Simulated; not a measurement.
# Ga3Na, HSE06: a self-consistent calculation at fixed positions

Program: an electronic-structure code (development build), plane waves with its own PAW datasets. The cell is a known structure type with other elements put in, at an estimated volume. It was generated, and needn't be a real material.

## Input

Lengths are in Å, energies in eV and positions fractional. Keys for the starting density, mixing and convergence are left out.

```yaml
crystal:
  lattice:
    - [4.501795, 0.0, 0.0]
    - [0.0, 4.501795, 0.0]
    - [0.0, 0.0, 4.501795]
  atoms:
    - { symbol: Ga, position: [0.0, 0.5, 0.5] }
    - { symbol: Ga, position: [0.5, 0.0, 0.5] }
    - { symbol: Ga, position: [0.5, 0.5, 0.0] }
    - { symbol: Na, position: [0.0, 0.0, 0.0] }
kpoints:
  mp_grid: { grid: [2, 2, 2], shift: [0, 0, 0] }
magnetization:
  spin_polarized: false
scf:
  occupations: { method: fermi_dirac }
hamiltonian:
  pseudopotentials: { kind: paw }
  xc: hse06
basis:
  ecutwfc: 420
```

## Result

The hybrid ran on the mesh above. Its free energy and density were then corrected to a 4×4×4 mesh, by adding the change that a PBE run showed between the two meshes.

- Free energy: -12836.6994 eV per cell, -3209.1749 eV per atom (its zero depends on the PAW datasets)
- Valence electrons: 48
- k-points at the start of the run: 4
- Spin: not polarised

Electrons near each atom are the smooth valence density's integral over a sphere (radii in Å: Ga 1.40, Na 1.40). The spheres may overlap, only waves up to 11 Å⁻¹ are summed, and the values aren't ionic charges.

| Atom | Electrons |
|---|---|
| Ga 1 | 11.73 |
| Ga 2 | 11.73 |
| Ga 3 | 11.73 |
| Na 4 | 8.37 |

Long-wave Fourier components of the smooth valence density, as its integral over the cell times exp(-iG·r), in electrons:

| h k l | d, Å | Re | Im |
|---|---|---|---|
| 0 0 1 | 4.502 | -3.16 | 0.00 |
| 0 1 0 | 4.502 | -3.16 | 0.00 |
| 1 0 0 | 4.502 | -3.16 | 0.00 |
| 0 1 1 | 3.183 | -2.54 | 0.00 |
| 0 1 -1 | 3.183 | -2.54 | 0.00 |
| 1 0 1 | 3.183 | -2.54 | 0.00 |
| 1 0 -1 | 3.183 | -2.54 | 0.00 |
| 1 1 0 | 3.183 | -2.54 | 0.00 |
| 1 -1 0 | 3.183 | -2.54 | 0.00 |
| 1 1 1 | 2.599 | 31.1 | 0.00 |
| 1 1 -1 | 2.599 | 31.1 | 0.00 |
| 1 -1 1 | 2.599 | 31.1 | 0.00 |
| 1 -1 -1 | 2.599 | 31.1 | 0.00 |
| 0 0 2 | 2.251 | 28.5 | 0.00 |

This state isn't known to be the ground state.
